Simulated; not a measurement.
# In4S4, r2SCAN: a self-consistent calculation at fixed positions

Program: an electronic-structure code (development build), plane waves with its own PAW datasets. The cell is a slab in vacuum. It was generated, and needn't be a real material.

## Input

Lengths are in Å, energies in eV and positions fractional. Keys for the starting density, mixing and convergence are left out.

```yaml
crystal:
  lattice:
    - [3.748699, 0.0, 0.0]
    - [-0.338281, -10.790525, 0.0]
    - [0.0, 0.0, 19.37228008]
  atoms:
    - { symbol: In, position: [0.9495, 0.117706, 0.45980263] }
    - { symbol: In, position: [0.546693, 0.606175, 0.53535496] }
    - { symbol: In, position: [0.022495, 0.870703, 0.43877127] }
    - { symbol: In, position: [0.476399, 0.356799, 0.56122873] }
    - { symbol: S, position: [0.001624, 0.346465, 0.4498143] }
    - { symbol: S, position: [0.510526, 0.840453, 0.54371805] }
    - { symbol: S, position: [0.998356, 0.639325, 0.44095753] }
    - { symbol: S, position: [0.506964, 0.123935, 0.54811276] }
kpoints:
  mp_grid: { grid: [5, 2, 1], shift: [0.0, 0.5, 0.0] }
magnetization:
  spin_polarized: false
scf:
  occupations: { method: fermi_dirac }
  lower_state_search: "off"
hamiltonian:
  pseudopotentials: { kind: paw }
  xc: r2scan
efield:
  axis: 3
  dipole_correction: true
basis:
  ecutwfc: 500
```

## Result

- Free energy: -26072.0753 eV per cell, -3259.0094 eV per atom (its zero depends on the PAW datasets)
- Energy extrapolated to zero smearing: -26072.0557 eV per cell
- Valence electrons: 76
- k-points at the start of the run: 5
- Spin: not polarised

Electrons near each atom are the smooth valence density's integral over a sphere (radii in Å: In 1.40, S 1.32). The spheres may overlap, only waves up to 11 Å⁻¹ are summed, and the values aren't ionic charges.

| Atom | Electrons |
|---|---|
| In 1 | 11.52 |
| In 2 | 11.40 |
| In 3 | 11.39 |
| In 4 | 11.35 |
| S 5 | 5.21 |
| S 6 | 5.22 |
| S 7 | 5.28 |
| S 8 | 5.34 |

Long-wave Fourier components of the smooth valence density, as its integral over the cell times exp(-iG·r), in electrons:

| h k l | d, Å | Re | Im |
|---|---|---|---|
| 0 0 1 | 19.372 | -70.9 | -1.00 |
| 0 1 0 | 10.790 | 0.45 | -0.86 |
| 0 0 2 | 9.686 | 57.0 | 1.65 |
| 0 1 1 | 9.427 | 2.64 | -4.95 |
| 0 1 -1 | 9.427 | -3.54 | 6.54 |
| 0 1 2 | 7.208 | -4.69 | 9.95 |
| 0 1 -2 | 7.208 | 5.54 | -11.2 |
| 0 0 3 | 6.457 | -37.9 | -1.74 |
| 0 1 3 | 5.541 | 5.10 | -13.5 |
| 0 1 -3 | 5.541 | -5.77 | 14.1 |
| 0 2 0 | 5.395 | -3.80 | -0.48 |
| 0 2 1 | 5.197 | 3.09 | 1.16 |
| 0 2 -1 | 5.197 | 3.82 | 1.32 |
| 0 0 4 | 4.843 | 17.8 | 1.29 |

This state isn't known to be the ground state.
